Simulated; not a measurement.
# BaTiO3, a composed functional: a self-consistent calculation at fixed positions

Program: an electronic-structure code (development build), plane waves with its own PAW datasets. The cell matches entry 9014645 of the Crystallography Open Database, at 0.980 times its volume per atom.

## Input

Lengths are in Å, energies in eV and positions fractional. Keys for the starting density, mixing and convergence are left out.

```yaml
crystal:
  lattice:
    - [-3.95925424, 0.0, 0.0]
    - [0.0, -2.81821813, 2.8264138]
    - [0.0, 2.81821813, 2.8264138]
  atoms:
    - { symbol: Ba, position: [0.0, 0.0, 0.0] }
    - { symbol: Ti, position: [0.5, 0.5124, 0.5124], spin: 1.0 }
    - { symbol: O, position: [0.0, 0.4874, 0.4874] }
    - { symbol: O, position: [0.5, 0.99184, 0.50524] }
    - { symbol: O, position: [0.5, 0.50524, 0.99184] }
kpoints:
  mp_grid: { grid: [3, 3, 3], shift: [0, 0, 0] }
magnetization:
  spin_polarized: true
scf:
  occupations: { method: fermi_dirac }
hamiltonian:
  pseudopotentials: { kind: paw }
  xc:
    exchange: pbe
    correlation: pbe
    exx: [{ coeff: 0.337, omega: 0.405 }, { coeff: 0.032 }]
basis:
  ecutwfc: 420
```

## Result

The hybrid ran on the mesh above. Its free energy and density were then corrected to a 5×5×5 mesh, by adding the change that a PBE run showed between the two meshes.

- Free energy: -10164.5716 eV per cell, -2032.9143 eV per atom (its zero depends on the PAW datasets)
- Valence electrons: 40
- k-points at the start of the run: 8
- Spin: collinear, with every site's spin moment under 0.01 μB

Electrons near each atom are the smooth valence density's integral over a sphere (radii in Å: Ba 1.40, Ti 1.40, O 0.95). The spheres may overlap, only waves up to 11 Å⁻¹ are summed, and the values aren't ionic charges.

| Atom | Electrons |
|---|---|
| Ba 1 | 7.44 |
| Ti 2 | 11.71 |
| O 3 | 5.77 |
| O 4 | 5.77 |
| O 5 | 5.77 |

Long-wave Fourier components of the smooth valence density, as its integral over the cell times exp(-iG·r), in electrons:

| h k l | d, Å | Re | Im |
|---|---|---|---|
| 0 0 1 | 3.991 | -8.43 | 0.71 |
| 0 1 0 | 3.991 | -8.43 | 0.71 |
| 1 0 0 | 3.959 | -8.46 | 0.00 |
| 0 1 1 | 2.826 | 5.26 | -0.55 |
| 0 1 -1 | 2.818 | 5.41 | 0.00 |
| 1 0 1 | 2.811 | 5.34 | -1.25 |
| 1 0 -1 | 2.811 | 5.34 | 1.25 |
| 1 1 0 | 2.811 | 5.34 | -1.25 |
| 1 -1 0 | 2.811 | 5.34 | 1.25 |
| 1 1 1 | 2.300 | 7.16 | 1.60 |
| 1 -1 -1 | 2.300 | 7.16 | -1.60 |
| 1 1 -1 | 2.296 | 7.09 | 0.00 |
| 1 -1 1 | 2.296 | 7.09 | 0.00 |
| 0 0 2 | 1.996 | 14.6 | -0.12 |

This state isn't known to be the ground state.
